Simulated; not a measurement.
# Cd2Mn2O6, r2SCAN: a self-consistent calculation at fixed positions

Program: an electronic-structure code (development build), plane waves with its own PAW datasets. The cell is a known structure type with other elements put in, at an estimated volume. It was generated, and needn't be a real material.

## Input

Lengths are in Å, energies in eV and positions fractional. Keys for the starting density, mixing and convergence are left out.

```yaml
crystal:
  lattice:
    - [7.45572, 0.0, 0.0]
    - [0.0, 3.72786, 0.0]
    - [0.0, 0.0, 3.72786]
  atoms:
    - { symbol: Cd, position: [0.0, 0.0, 0.0] }
    - { symbol: Cd, position: [0.5, 0.0, 0.0] }
    - { symbol: Mn, position: [0.25, 0.5, 0.5] }
    - { symbol: Mn, position: [0.75, 0.5, 0.5] }
    - { symbol: O, position: [0.0, 0.0, 0.5] }
    - { symbol: O, position: [0.5, 0.0, 0.5] }
    - { symbol: O, position: [0.25, 0.0, 0.0] }
    - { symbol: O, position: [0.75, 0.0, 0.0] }
    - { symbol: O, position: [0.0, 0.5, 0.0] }
    - { symbol: O, position: [0.5, 0.5, 0.0] }
kpoints:
  mp_grid: { grid: [3, 5, 5], shift: [0.0, 0.5, 0.5] }
magnetization:
  spin_polarized: true
  magnetic_field: 85.35
scf:
  occupations: { method: fermi_dirac, width: 0.01 }
hamiltonian:
  pseudopotentials: { kind: paw }
  xc: r2scan
basis:
  ecutwfc: 500
```

## Result

- Free energy: -27739.7798 eV per cell, -2773.9780 eV per atom (its zero depends on the PAW datasets)
- Energy extrapolated to zero smearing: -27739.7795 eV per cell
- Valence electrons: 106
- k-points at the start of the run: 12
- Spin: collinear
- Total spin moment of the cell: about 10.0 μB

Electrons near each atom are the smooth valence density's integral over a sphere (radii in Å: Cd 1.40, Mn 1.40, O 0.95). The spheres may overlap, only waves up to 11 Å⁻¹ are summed, and the values aren't ionic charges. The spin moments are the program's own, from other spheres that don't overlap.

| Atom | Electrons | Spin moment, μB |
|---|---|---|
| Cd 1 | 20.87 | 0.00 |
| Cd 2 | 20.87 | 0.00 |
| Mn 3 | 13.50 | 4.60 |
| Mn 4 | 13.50 | 4.60 |
| O 5 | 5.83 | 0.06 |
| O 6 | 5.83 | 0.06 |
| O 7 | 5.84 | 0.06 |
| O 8 | 5.84 | 0.06 |
| O 9 | 5.83 | 0.06 |
| O 10 | 5.83 | 0.06 |

Long-wave Fourier components of the smooth valence density, as the integral over the cell of the density times exp(-iG·r), in electrons:

| h k l | d, Å | Re | Im |
|---|---|---|---|
| 0 0 1 | 3.728 | 17.3 | 0.00 |
| 0 1 0 | 3.728 | 17.3 | 0.00 |
| 2 0 0 | 3.728 | 17.3 | 0.00 |
| 0 1 1 | 2.636 | 34.9 | 0.00 |
| 0 1 -1 | 2.636 | 34.9 | 0.00 |
| 2 0 1 | 2.636 | 34.9 | 0.00 |
| 2 0 -1 | 2.636 | 34.9 | 0.00 |
| 2 1 0 | 2.636 | 34.9 | 0.00 |
| 2 -1 0 | 2.636 | 34.9 | 0.00 |
| 2 1 1 | 2.152 | -16.3 | 0.00 |
| 2 1 -1 | 2.152 | -16.3 | 0.00 |
| 2 -1 1 | 2.152 | -16.3 | 0.00 |
| 2 -1 -1 | 2.152 | -16.3 | 0.00 |
| 0 0 2 | 1.864 | 47.6 | 0.00 |

This state isn't known to be the ground state.
